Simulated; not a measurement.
# F12Hf2Nb2, PBE: a self-consistent calculation at fixed positions

Program: an electronic-structure code (development build), plane waves with its own PAW datasets. The cell is a known structure type with other elements put in, at an estimated volume. It was generated, and needn't be a real material.

## Input

Lengths are in Å, energies in eV and positions fractional. Keys for the starting density, mixing and convergence are left out.

```yaml
crystal:
  lattice:
    - [4.849496, 0.0, 0.0]
    - [0.0, 4.849496, 0.0]
    - [0.0, 0.0, 9.408771]
  atoms:
    - { symbol: F, position: [0.28, 0.13, 0.11] }
    - { symbol: F, position: [0.13, 0.72, 0.89] }
    - { symbol: F, position: [0.72, 0.87, 0.11] }
    - { symbol: F, position: [0.87, 0.28, 0.89] }
    - { symbol: F, position: [0.72, 0.13, 0.61] }
    - { symbol: F, position: [0.87, 0.72, 0.39] }
    - { symbol: F, position: [0.28, 0.87, 0.61] }
    - { symbol: F, position: [0.13, 0.28, 0.39] }
    - { symbol: F, position: [0.29, 0.71, 0.25] }
    - { symbol: F, position: [0.71, 0.71, 0.75] }
    - { symbol: F, position: [0.71, 0.29, 0.25] }
    - { symbol: F, position: [0.29, 0.29, 0.75] }
    - { symbol: Hf, position: [0.5, 0.5, 0.0] }
    - { symbol: Hf, position: [0.5, 0.5, 0.5] }
    - { symbol: Nb, position: [0.0, 0.0, 0.25] }
    - { symbol: Nb, position: [0.0, 0.0, 0.75] }
kpoints:
  mp_grid: { grid: [4, 4, 2], shift: [0.5, 0.5, 0.0] }
magnetization:
  spin_polarized: false
scf:
  occupations: { method: fermi_dirac }
  lower_state_search: "off"
hamiltonian:
  pseudopotentials: { kind: paw }
  xc: pbe
basis:
  ecutwfc: 420
```

## Result

- Free energy: -50252.3059 eV per cell, -3140.7691 eV per atom (its zero depends on the PAW datasets)
- Energy extrapolated to zero smearing: -50251.9264 eV per cell
- Valence electrons: 162
- k-points at the start of the run: 6
- Spin: not polarised

Electrons near each atom are the smooth valence density's integral over a sphere (radii in Å: F 0.96, Hf 1.40, Nb 1.40). The spheres may overlap, only waves up to 11 Å⁻¹ are summed, and the values aren't ionic charges.

| Atom | Electrons |
|---|---|
| F 1 | 6.73 |
| F 2 | 6.73 |
| F 3 | 6.73 |
| F 4 | 6.73 |
| F 5 | 6.73 |
| F 6 | 6.73 |
| F 7 | 6.73 |
| F 8 | 6.73 |
| F 9 | 6.72 |
| F 10 | 6.72 |
| F 11 | 6.72 |
| F 12 | 6.72 |
| Hf 13 | 23.56 |
| Hf 14 | 23.56 |
| Nb 15 | 11.90 |
| Nb 16 | 11.90 |

Long-wave Fourier components of the smooth valence density, as its integral over the cell times exp(-iG·r), in electrons:

| h k l | d, Å | Re | Im |
|---|---|---|---|
| 0 1 0 | 4.849 | -17.4 | 0.00 |
| 1 0 0 | 4.849 | -17.4 | 0.00 |
| 0 0 2 | 4.704 | 7.75 | 0.00 |
| 1 1 0 | 3.429 | 48.1 | 0.00 |
| 1 -1 0 | 3.429 | 48.1 | 0.00 |
| 0 1 2 | 3.377 | -44.1 | -19.9 |
| 0 1 -2 | 3.377 | -44.1 | 19.9 |
| 1 0 2 | 3.377 | -44.1 | 19.9 |
| 1 0 -2 | 3.377 | -44.1 | -19.9 |
| 1 1 1 | 3.222 | 0.00 | -0.52 |
| 1 1 -1 | 3.222 | 0.00 | 0.52 |
| 1 -1 1 | 3.222 | 0.00 | 0.52 |
| 1 -1 -1 | 3.222 | 0.00 | -0.52 |
| 1 1 2 | 2.771 | 18.3 | 0.00 |

This state isn't known to be the ground state.
